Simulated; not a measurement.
# Ge4Cd2Br4, r2SCAN: a self-consistent calculation at fixed positions

Program: an electronic-structure code (development build), plane waves with its own PAW datasets. The cell is a known structure type with other elements put in, at an estimated volume. It was generated, and needn't be a real material.

## Input

Lengths are in Å, energies in eV and positions fractional. Keys for the starting density, mixing and convergence are left out.

```yaml
crystal:
  lattice:
    - [7.659763, 0.0, 0.0]
    - [0.0, 7.659763, 0.0]
    - [0.0, 0.0, 4.499204]
  atoms:
    - { symbol: Ge, position: [0.12245, 0.62245, 0.5] }
    - { symbol: Ge, position: [0.37755, 0.12245, 0.5] }
    - { symbol: Ge, position: [0.87755, 0.37755, 0.5] }
    - { symbol: Ge, position: [0.62245, 0.87755, 0.5] }
    - { symbol: Cd, position: [0.0, 0.0, 0.5] }
    - { symbol: Cd, position: [0.5, 0.5, 0.5] }
    - { symbol: Br, position: [0.17746, 0.32254, 0.0] }
    - { symbol: Br, position: [0.67746, 0.17746, 0.0] }
    - { symbol: Br, position: [0.82254, 0.67746, 0.0] }
    - { symbol: Br, position: [0.32254, 0.82254, 0.0] }
kpoints:
  mp_grid: { grid: [3, 3, 4], shift: [0.0, 0.0, 0.0] }
magnetization:
  spin_polarized: false
scf:
  occupations: { method: fermi_dirac, width: 0.0245 }
  lower_state_search: "off"
hamiltonian:
  pseudopotentials: { kind: paw }
  xc: r2scan
basis:
  ecutwfc: 500
```

## Result

- Free energy: -44918.3405 eV per cell, -4491.8340 eV per atom (its zero depends on the PAW datasets)
- Energy extrapolated to zero smearing: -44918.3334 eV per cell
- Valence electrons: 124
- k-points at the start of the run: 9
- Spin: not polarised

Electrons near each atom are the smooth valence density's integral over a sphere (radii in Å: Ge 1.40, Cd 1.40, Br 1.40). The spheres may overlap, only waves up to 11 Å⁻¹ are summed, and the values aren't ionic charges.

| Atom | Electrons |
|---|---|
| Ge 1 | 12.48 |
| Ge 2 | 12.48 |
| Ge 3 | 12.48 |
| Ge 4 | 12.48 |
| Cd 5 | 18.61 |
| Cd 6 | 18.61 |
| Br 7 | 6.03 |
| Br 8 | 6.03 |
| Br 9 | 6.03 |
| Br 10 | 6.03 |

Long-wave Fourier components of the smooth valence density, as its integral over the cell times exp(-iG·r), in electrons:

| h k l | d, Å | Re | Im |
|---|---|---|---|
| 1 1 0 | 5.416 | 5.62 | 0.00 |
| 1 -1 0 | 5.416 | 5.62 | 0.00 |
| 0 0 1 | 4.499 | -60.0 | 0.00 |
| 0 2 0 | 3.830 | 22.1 | 0.00 |
| 2 0 0 | 3.830 | 22.1 | 0.00 |
| 1 1 1 | 3.461 | -10.8 | 0.00 |
| 1 1 -1 | 3.461 | -10.8 | 0.00 |
| 1 -1 1 | 3.461 | -10.8 | 0.00 |
| 1 -1 -1 | 3.461 | -10.8 | 0.00 |
| 1 2 0 | 3.426 | -18.3 | 0.00 |
| 1 -2 0 | 3.426 | 18.3 | 0.00 |
| 2 1 0 | 3.426 | 18.3 | 0.00 |
| 2 -1 0 | 3.426 | -18.3 | 0.00 |
| 0 2 1 | 2.916 | -34.3 | 0.00 |

This state isn't known to be the ground state.
